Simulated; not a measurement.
# As4Th2, PBE with spin-orbit coupling: a self-consistent calculation at fixed positions

Program: an electronic-structure code (development build), plane waves with its own PAW datasets. The cell matches entry 9008345 of the Crystallography Open Database, at 1.006 times its volume per atom.

## Input

Lengths are in Å, energies in eV and positions fractional. Keys for the starting density, mixing and convergence are left out.

```yaml
crystal:
  lattice:
    - [4.09350241, 0.0, 0.0]
    - [0.0, 4.09350241, 0.0]
    - [0.0, 0.0, 8.59074478]
  atoms:
    - { symbol: As, position: [0.0, 0.0, 0.0] }
    - { symbol: As, position: [0.5, 0.5, 0.0] }
    - { symbol: As, position: [0.5, 0.0, 0.64] }
    - { symbol: As, position: [0.0, 0.5, 0.36] }
    - { symbol: Th, position: [0.5, 0.0, 0.28] }
    - { symbol: Th, position: [0.0, 0.5, 0.72] }
kpoints:
  mp_grid: { grid: [5, 5, 2], shift: [0.5, 0.5, 0.5] }
magnetization:
  noncollinear: true
  spin_orbit: true
scf:
  occupations: { method: fermi_dirac, width: 0.0124 }
hamiltonian:
  pseudopotentials: { kind: paw_fr }
  xc: pbe
basis:
  ecutwfc: 420
```

## Result

- Free energy: -46045.2311 eV per cell, -7674.2052 eV per atom (its zero depends on the PAW datasets)
- Energy extrapolated to zero smearing: -46045.2283 eV per cell
- Valence electrons: 84
- k-points at the start of the run: 6
- Spin: spinor wavefunctions, with every site's spin moment under 0.01 μB

Electrons near each atom are the smooth valence density's integral over a sphere (radii in Å: As 1.40, Th 1.40). The spheres may overlap, only waves up to 11 Å⁻¹ are summed, and the values aren't ionic charges.

| Atom | Electrons |
|---|---|
| As 1 | 13.97 |
| As 2 | 13.97 |
| As 3 | 14.23 |
| As 4 | 14.23 |
| Th 5 | 8.54 |
| Th 6 | 8.54 |

Long-wave Fourier components of the smooth valence density, as its integral over the cell times exp(-iG·r), in electrons:

| h k l | d, Å | Re | Im |
|---|---|---|---|
| 0 0 1 | 8.591 | 6.35 | 0.00 |
| 0 0 2 | 4.295 | 7.27 | 0.00 |
| 0 1 1 | 3.695 | 0.00 | 6.92 |
| 0 1 -1 | 3.695 | 0.00 | -6.92 |
| 1 0 1 | 3.695 | 0.00 | -6.92 |
| 1 0 -1 | 3.695 | 0.00 | 6.92 |
| 0 1 2 | 2.963 | 0.00 | -17.0 |
| 0 1 -2 | 2.963 | 0.00 | 17.0 |
| 1 0 2 | 2.963 | 0.00 | 17.0 |
| 1 0 -2 | 2.963 | 0.00 | -17.0 |
| 1 1 0 | 2.894 | -7.06 | 0.00 |
| 1 -1 0 | 2.894 | -7.06 | 0.00 |
| 0 0 3 | 2.864 | 40.1 | 0.00 |
| 1 1 1 | 2.743 | 32.1 | 0.00 |

This state isn't known to be the ground state.
